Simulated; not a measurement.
# I2Zr6Fe, PBE: a self-consistent calculation at fixed positions

Program: an electronic-structure code (development build), plane waves with its own PAW datasets. The cell is a known structure type with other elements put in, then strained and with its atoms displaced. It was generated, and needn't be a real material.

## Input

Lengths are in Å, energies in eV and positions fractional. Keys for the starting density, mixing and convergence are left out.

```yaml
crystal:
  lattice:
    - [7.973806, -0.112027, 0.037999]
    - [-4.083921, 7.182529, -0.007962]
    - [0.017776, 0.005962, 3.771813]
  atoms:
    - { symbol: I, position: [0.331463, 0.666317, 0.521408] }
    - { symbol: I, position: [0.68084, 0.343647, 0.50052] }
    - { symbol: Zr, position: [0.562652, 0.965217, 0.03487] }
    - { symbol: Zr, position: [0.419331, 0.423618, 0.03136] }
    - { symbol: Zr, position: [0.010084, 0.626914, 0.974808] }
    - { symbol: Zr, position: [0.270862, 0.001434, 0.490451] }
    - { symbol: Zr, position: [0.75354, 0.770938, 0.492589] }
    - { symbol: Zr, position: [0.977292, 0.219331, 0.560134] }
    - { symbol: Fe, position: [0.001167, 0.995975, 0.992057] }
kpoints:
  mp_grid: { grid: [3, 3, 5], shift: [0.5, 0.5, 0.5] }
magnetization:
  spin_polarized: false
scf:
  occupations: { method: fermi_dirac }
  lower_state_search: "off"
hamiltonian:
  pseudopotentials: { kind: paw }
  xc: pbe
basis:
  ecutwfc: 420
```

## Result

- Free energy: -44609.2188 eV per cell, -4956.5799 eV per atom (its zero depends on the PAW datasets)
- Energy extrapolated to zero smearing: -44609.0586 eV per cell
- Valence electrons: 122
- k-points at the start of the run: 23
- Spin: not polarised

Electrons near each atom are the smooth valence density's integral over a sphere (radii in Å: I 1.40, Zr 1.40, Fe 1.40). The spheres may overlap, only waves up to 11 Å⁻¹ are summed, and the values aren't ionic charges.

| Atom | Electrons |
|---|---|
| I 1 | 15.24 |
| I 2 | 15.15 |
| Zr 3 | 10.03 |
| Zr 4 | 9.89 |
| Zr 5 | 9.93 |
| Zr 6 | 9.99 |
| Zr 7 | 10.02 |
| Zr 8 | 9.95 |
| Fe 9 | 15.70 |

Long-wave Fourier components of the smooth valence density, as its integral over the cell times exp(-iG·r), in electrons:

| h k l | d, Å | Re | Im |
|---|---|---|---|
| 0 1 0 | 7.124 | 6.55 | 5.83 |
| 1 -1 0 | 7.040 | 3.24 | 0.10 |
| 1 0 0 | 6.876 | 2.14 | 0.28 |
| 1 -2 0 | 4.131 | 19.1 | 3.45 |
| 1 1 0 | 4.032 | 22.8 | -1.68 |
| 2 -1 0 | 3.986 | 19.9 | 0.51 |
| 0 0 1 | 3.772 | -10.5 | 2.33 |
| 0 2 0 | 3.562 | 6.41 | 2.15 |
| 2 -2 0 | 3.520 | 4.88 | 4.11 |
| 2 0 0 | 3.438 | 7.59 | 4.90 |
| 0 1 1 | 3.338 | 11.4 | 1.56 |
| 1 -1 1 | 3.334 | 11.2 | -2.32 |
| 0 1 -1 | 3.329 | 10.6 | 3.76 |
| 1 0 1 | 3.321 | 12.4 | 3.26 |

This state isn't known to be the ground state.
